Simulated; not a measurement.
# InZn2, a composed functional: a self-consistent calculation at fixed positions

Program: an electronic-structure code (development build), plane waves with its own PAW datasets. The cell is a known structure type with other elements put in, at an estimated volume. It was generated, and needn't be a real material.

## Input

Lengths are in Å, energies in eV and positions fractional. Keys for the starting density, mixing and convergence are left out.

```yaml
crystal:
  lattice:
    - [0.0, 3.293208, 3.293208]
    - [3.293208, 0.0, 3.293208]
    - [3.293208, 3.293208, 0.0]
  atoms:
    - { symbol: In, position: [0.0, 0.0, 0.0] }
    - { symbol: Zn, position: [0.25, 0.25, 0.25] }
    - { symbol: Zn, position: [0.75, 0.75, 0.75] }
kpoints:
  mp_grid: { grid: [5, 5, 5], shift: [0.0, 0.0, 0.0] }
magnetization:
  spin_polarized: false
scf:
  occupations: { method: tetrahedron }
  lower_state_search: "off"
hamiltonian:
  pseudopotentials: { kind: paw }
  xc: { exchange: rpbe, correlation: pbe }
basis:
  ecutwfc: 420
```

## Result

- Free energy: -12254.6362 eV per cell, -4084.8787 eV per atom (its zero depends on the PAW datasets)
- Valence electrons: 37
- k-points at the start of the run: 10
- Spin: not polarised

Electrons near each atom are the smooth valence density's integral over a sphere (radii in Å: In 1.40, Zn 1.40). The spheres may overlap, only waves up to 11 Å⁻¹ are summed, and the values aren't ionic charges.

| Atom | Electrons |
|---|---|
| In 1 | 11.43 |
| Zn 2 | 11.01 |
| Zn 3 | 11.01 |

Long-wave Fourier components of the smooth valence density, as its integral over the cell times exp(-iG·r), in electrons:

| h k l | d, Å | Re | Im |
|---|---|---|---|
| 0 0 1 | 3.803 | 9.01 | 0.00 |
| 0 1 0 | 3.803 | 9.01 | 0.00 |
| 1 0 0 | 3.803 | 9.01 | 0.00 |
| 1 1 1 | 3.803 | 9.01 | 0.00 |
| 0 1 1 | 3.293 | -9.48 | 0.00 |
| 1 0 1 | 3.293 | -9.48 | 0.00 |
| 1 1 0 | 3.293 | -9.48 | 0.00 |
| 0 1 -1 | 2.329 | 20.1 | 0.00 |
| 1 0 -1 | 2.329 | 20.1 | 0.00 |
| 1 1 2 | 2.329 | 20.1 | 0.00 |
| 1 -1 0 | 2.329 | 20.1 | 0.00 |
| 1 2 1 | 2.329 | 20.1 | 0.00 |
| 2 1 1 | 2.329 | 20.1 | 0.00 |
| 0 1 2 | 1.986 | 4.65 | 0.00 |

This state isn't known to be the ground state.
